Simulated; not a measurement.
# Fe3F, PBE: a self-consistent calculation at fixed positions

Program: an electronic-structure code (development build), plane waves with its own PAW datasets. The cell is a known structure type with other elements put in, then strained and with its atoms displaced. It was generated, and needn't be a real material.

## Input

Lengths are in Å, energies in eV and positions fractional. Keys for the starting density, mixing and convergence are left out.

```yaml
crystal:
  lattice:
    - [3.714428, -0.019567, -0.0148]
    - [-0.019567, 3.676765, 0.006814]
    - [-0.0148, 0.006814, 3.736231]
  atoms:
    - { symbol: Fe, position: [0.00989, 0.413422, 0.459551] }
    - { symbol: Fe, position: [0.502698, 0.069333, 0.557941] }
    - { symbol: Fe, position: [0.540312, 0.539404, 0.024404] }
    - { symbol: F, position: [0.132415, 0.060474, 0.06628] }
kpoints:
  mp_grid: { grid: [5, 5, 5], shift: [0.0, 0.0, 0.5] }
magnetization:
  spin_polarized: false
scf:
  occupations: { method: fermi_dirac, width: 0.1355 }
  lower_state_search: "off"
hamiltonian:
  pseudopotentials: { kind: paw }
  xc: pbe
basis:
  ecutwfc: 420
```

## Result

- Free energy: -14243.8337 eV per cell, -3560.9584 eV per atom (its zero depends on the PAW datasets)
- Energy extrapolated to zero smearing: -14243.5125 eV per cell
- Valence electrons: 55
- k-points at the start of the run: 63
- Spin: not polarised

Electrons near each atom are the smooth valence density's integral over a sphere (radii in Å: Fe 1.40, F 0.96). The spheres may overlap, only waves up to 11 Å⁻¹ are summed, and the values aren't ionic charges.

| Atom | Electrons |
|---|---|
| Fe 1 | 15.76 |
| Fe 2 | 15.67 |
| Fe 3 | 15.46 |
| F 4 | 6.65 |

Long-wave Fourier components of the smooth valence density, as its integral over the cell times exp(-iG·r), in electrons:

| h k l | d, Å | Re | Im |
|---|---|---|---|
| 0 0 1 | 3.736 | -6.26 | -2.96 |
| 1 0 0 | 3.714 | -8.32 | -1.62 |
| 0 1 0 | 3.677 | -6.19 | -11.0 |
| 1 0 -1 | 2.644 | -5.94 | 5.93 |
| 1 -1 0 | 2.627 | -3.15 | -0.58 |
| 0 1 1 | 2.625 | -6.07 | 15.7 |
| 1 0 1 | 2.624 | -8.50 | -6.49 |
| 0 1 -1 | 2.616 | -5.82 | 4.95 |
| 1 1 0 | 2.599 | -7.56 | -9.85 |
| 1 -1 -1 | 2.157 | 25.4 | 0.61 |
| 1 -1 1 | 2.141 | 28.8 | -7.24 |
| 1 1 -1 | 2.137 | 28.9 | -4.83 |
| 1 1 1 | 2.131 | 19.5 | -10.1 |
| 0 0 2 | 1.868 | 22.7 | -6.45 |

This state isn't known to be the ground state.
